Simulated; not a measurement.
# Ni4S2, a composed functional: a self-consistent calculation at fixed positions

Program: an electronic-structure code (development build), plane waves with its own PAW datasets. The cell is a known structure type with other elements put in, then strained and with its atoms displaced. It was generated, and needn't be a real material.

## Input

Lengths are in Å, energies in eV and positions fractional. Keys for the starting density, mixing and convergence are left out.

```yaml
crystal:
  lattice:
    - [0.101496, 3.400156, 3.566471]
    - [3.403047, 0.179886, 3.488081]
    - [3.465093, 3.383812, 0.11784]
  atoms:
    - { symbol: Ni, position: [0.609542, 0.641769, 0.639957] }
    - { symbol: Ni, position: [0.120032, 0.634453, 0.623344] }
    - { symbol: Ni, position: [0.622607, 0.634266, 0.127426] }
    - { symbol: Ni, position: [0.648641, 0.127912, 0.628415] }
    - { symbol: S, position: [0.031891, 0.985309, 0.982395] }
    - { symbol: S, position: [0.237275, 0.24573, 0.24599] }
kpoints:
  mp_grid: { grid: [5, 5, 5], shift: [0.5, 0.0, 0.5] }
magnetization:
  spin_polarized: false
scf:
  occupations: { method: fermi_dirac, width: 0.0616 }
  lower_state_search: "off"
hamiltonian:
  pseudopotentials: { kind: paw }
  xc: { exchange: r2scan, correlation: pbe }
basis:
  ecutwfc: 500
```

## Result

- Free energy: -25186.4411 eV per cell, -4197.7402 eV per atom (its zero depends on the PAW datasets)
- Energy extrapolated to zero smearing: -25186.3934 eV per cell
- Valence electrons: 84
- k-points at the start of the run: 63
- Spin: not polarised

Electrons near each atom are the smooth valence density's integral over a sphere (radii in Å: Ni 1.38, S 1.32). The spheres may overlap, only waves up to 11 Å⁻¹ are summed, and the values aren't ionic charges.

| Atom | Electrons |
|---|---|
| Ni 1 | 17.67 |
| Ni 2 | 17.78 |
| Ni 3 | 17.76 |
| Ni 4 | 17.81 |
| S 5 | 5.14 |
| S 6 | 5.15 |

Long-wave Fourier components of the smooth valence density, as its integral over the cell times exp(-iG·r), in electrons:

| h k l | d, Å | Re | Im |
|---|---|---|---|
| 1 1 1 | 4.061 | -20.0 | -16.0 |
| 1 0 0 | 3.898 | -16.6 | 17.6 |
| 0 0 1 | 3.878 | -16.6 | 19.0 |
| 0 1 0 | 3.779 | -15.3 | 20.0 |
| 1 1 0 | 3.464 | 2.06 | -0.85 |
| 0 1 1 | 3.380 | -2.00 | 0.71 |
| 1 0 1 | 3.295 | -2.95 | -0.37 |
| 2 1 1 | 2.459 | 2.60 | -4.67 |
| 1 2 1 | 2.431 | 3.63 | 3.02 |
| 1 1 2 | 2.419 | 3.20 | 1.05 |
| 1 0 -1 | 2.408 | 2.80 | -0.24 |
| 0 1 -1 | 2.322 | 2.87 | -0.52 |
| 1 -1 0 | 2.304 | 2.65 | 3.37 |
| 2 2 1 | 2.125 | 13.2 | -19.3 |

This state isn't known to be the ground state.
